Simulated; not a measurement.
# Ca2Ti2N4, PBE +U: a self-consistent calculation at fixed positions

Program: an electronic-structure code (development build), plane waves with its own PAW datasets. The cell is strained, with displaced atoms. It was generated, and needn't be a real material.

## Input

Lengths are in Å, energies in eV and positions fractional. Keys for the starting density, mixing and convergence are left out.

```yaml
crystal:
  lattice:
    - [3.986741, 0.055669, -0.023735]
    - [0.051104, 3.634819, -0.00823]
    - [-0.045481, -0.017179, 7.59244]
  atoms:
    - { symbol: Ca, position: [0.090359, 0.998478, 0.839203] }
    - { symbol: Ca, position: [0.603685, 0.47813, 0.159052] }
    - { symbol: Ti, position: [0.09121, 0.03252, 0.407699], spin: 1, spin_axis: [-0.51534, -0.0849, 0.85277] }
    - { symbol: Ti, position: [0.569999, 0.496946, 0.583705], spin: 1, spin_axis: [0.09331, -0.93058, -0.35399] }
    - { symbol: "N", position: [0.579198, 0.983468, 0.470931] }
    - { symbol: "N", position: [0.087951, 0.498899, 0.537895] }
    - { symbol: "N", position: [0.122945, 0.018103, 0.170262] }
    - { symbol: "N", position: [0.621137, 0.483758, 0.839975] }
kpoints:
  mp_grid: { grid: [5, 5, 3], shift: [0.0, 0.0, 0.0] }
magnetization:
  noncollinear: true
  spin_orbit: false
scf:
  occupations: { method: fermi_dirac, width: 0.0468 }
hamiltonian:
  pseudopotentials: { kind: paw }
  xc: pbe
  hubbard:
    projectors: all-electron-ortho-atomic
    sites: [{ species: Ti, l: d, u_eff: 3.84 }]
basis:
  ecutwfc: 420
```

## Result

- Free energy: -10172.4548 eV per cell, -1271.5569 eV per atom (its zero depends on the PAW datasets)
- Energy extrapolated to zero smearing: -10172.4548 eV per cell
- Valence electrons: 64
- k-points at the start of the run: 75
- Spin: spinor wavefunctions, with every site's spin moment under 0.01 μB

Electrons near each atom are the smooth valence density's integral over a sphere (radii in Å: Ca 1.40, Ti 1.40, N 1.02). The spheres may overlap, only waves up to 11 Å⁻¹ are summed, and the values aren't ionic charges.

| Atom | Electrons |
|---|---|
| Ca 1 | 8.47 |
| Ca 2 | 8.49 |
| Ti 3 | 11.94 |
| Ti 4 | 11.81 |
| N 5 | 5.05 |
| N 6 | 5.05 |
| N 7 | 4.86 |
| N 8 | 4.77 |

Eigenvalues of the Hubbard occupation matrices (spin and orbital together):

- Ti 3 3d: 0.14 0.14 0.23 0.23 0.26 0.26 0.30 0.30 0.35 0.35
- Ti 4 3d: 0.15 0.15 0.21 0.21 0.26 0.26 0.31 0.31 0.34 0.34

Long-wave Fourier components of the smooth valence density, as its integral over the cell times exp(-iG·r), in electrons:

| h k l | d, Å | Re | Im |
|---|---|---|---|
| 0 0 1 | 7.592 | -13.3 | -0.32 |
| 1 0 0 | 3.985 | -0.38 | -0.79 |
| 0 0 2 | 3.796 | 5.30 | 0.23 |
| 0 1 0 | 3.634 | -0.12 | -3.17 |
| 1 0 -1 | 3.546 | 2.68 | 3.41 |
| 1 0 1 | 3.512 | -1.22 | -0.84 |
| 0 1 -1 | 3.283 | 1.57 | 6.20 |
| 0 1 1 | 3.272 | -1.43 | -5.69 |
| 1 0 -2 | 2.765 | -7.43 | -11.8 |
| 1 0 2 | 2.733 | 4.52 | 11.8 |
| 1 1 0 | 2.723 | 18.5 | -14.2 |
| 1 -1 0 | 2.648 | 18.9 | -12.3 |
| 0 1 -2 | 2.631 | -1.30 | -17.4 |
| 0 1 2 | 2.619 | -0.76 | 17.9 |

This state isn't known to be the ground state.
